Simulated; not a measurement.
# BiAgCs2Br6, PBE: a self-consistent calculation at fixed positions

Program: an electronic-structure code (development build), plane waves with its own PAW datasets. The cell matches entry 4131244 of the Crystallography Open Database, at 1.005 times its volume per atom.

## Input

Lengths are in Å, energies in eV and positions fractional. Keys for the starting density, mixing and convergence are left out.

```yaml
crystal:
  lattice:
    - [0.0, 5.625424, 5.625424]
    - [5.625424, 0.0, 5.625424]
    - [5.625424, 5.625424, 0.0]
  atoms:
    - { symbol: Bi, position: [0.0, 0.0, 0.0] }
    - { symbol: Ag, position: [0.5, 0.5, 0.5] }
    - { symbol: Cs, position: [0.25, 0.25, 0.25] }
    - { symbol: Cs, position: [0.75, 0.75, 0.75] }
    - { symbol: Br, position: [0.25055, 0.74945, 0.25055] }
    - { symbol: Br, position: [0.25055, 0.74945, 0.74945] }
    - { symbol: Br, position: [0.74945, 0.25055, 0.74945] }
    - { symbol: Br, position: [0.74945, 0.25055, 0.25055] }
    - { symbol: Br, position: [0.25055, 0.25055, 0.74945] }
    - { symbol: Br, position: [0.74945, 0.74945, 0.25055] }
kpoints:
  mp_grid: { grid: [3, 3, 3], shift: [0.0, 0.0, 0.0] }
magnetization:
  spin_polarized: false
scf:
  occupations: { method: fermi_dirac }
  lower_state_search: "off"
hamiltonian:
  pseudopotentials: { kind: paw }
  xc: pbe
basis:
  ecutwfc: 420
```

## Result

- Free energy: -48039.0527 eV per cell, -4803.9053 eV per atom (its zero depends on the PAW datasets)
- Energy extrapolated to zero smearing: -48039.0526 eV per cell
- Valence electrons: 94
- k-points at the start of the run: 4
- Spin: not polarised

Electrons near each atom are the smooth valence density's integral over a sphere (radii in Å: Bi 1.40, Ag 1.40, Cs 1.40, Br 1.40). The spheres may overlap, only waves up to 11 Å⁻¹ are summed, and the values aren't ionic charges.

| Atom | Electrons |
|---|---|
| Bi 1 | 12.64 |
| Ag 2 | 17.90 |
| Cs 3 | 6.67 |
| Cs 4 | 6.67 |
| Br 5 | 6.09 |
| Br 6 | 6.09 |
| Br 7 | 6.09 |
| Br 8 | 6.09 |
| Br 9 | 6.09 |
| Br 10 | 6.09 |

Long-wave Fourier components of the smooth valence density, as its integral over the cell times exp(-iG·r), in electrons:

| h k l | d, Å | Re | Im |
|---|---|---|---|
| 0 0 1 | 6.496 | -4.71 | 0.00 |
| 0 1 0 | 6.496 | -4.71 | 0.00 |
| 1 0 0 | 6.496 | -4.71 | 0.00 |
| 1 1 1 | 6.496 | -4.71 | 0.00 |
| 0 1 1 | 5.625 | 27.1 | 0.00 |
| 1 0 1 | 5.625 | 27.1 | 0.00 |
| 1 1 0 | 5.625 | 27.1 | 0.00 |
| 0 1 -1 | 3.978 | 25.3 | 0.00 |
| 1 0 -1 | 3.978 | 25.3 | 0.00 |
| 1 1 2 | 3.978 | 25.3 | 0.00 |
| 1 2 1 | 3.978 | 25.3 | 0.00 |
| 1 -1 0 | 3.978 | 25.3 | 0.00 |
| 2 1 1 | 3.978 | 25.3 | 0.00 |
| 0 1 2 | 3.392 | -4.88 | 0.00 |

This state isn't known to be the ground state.
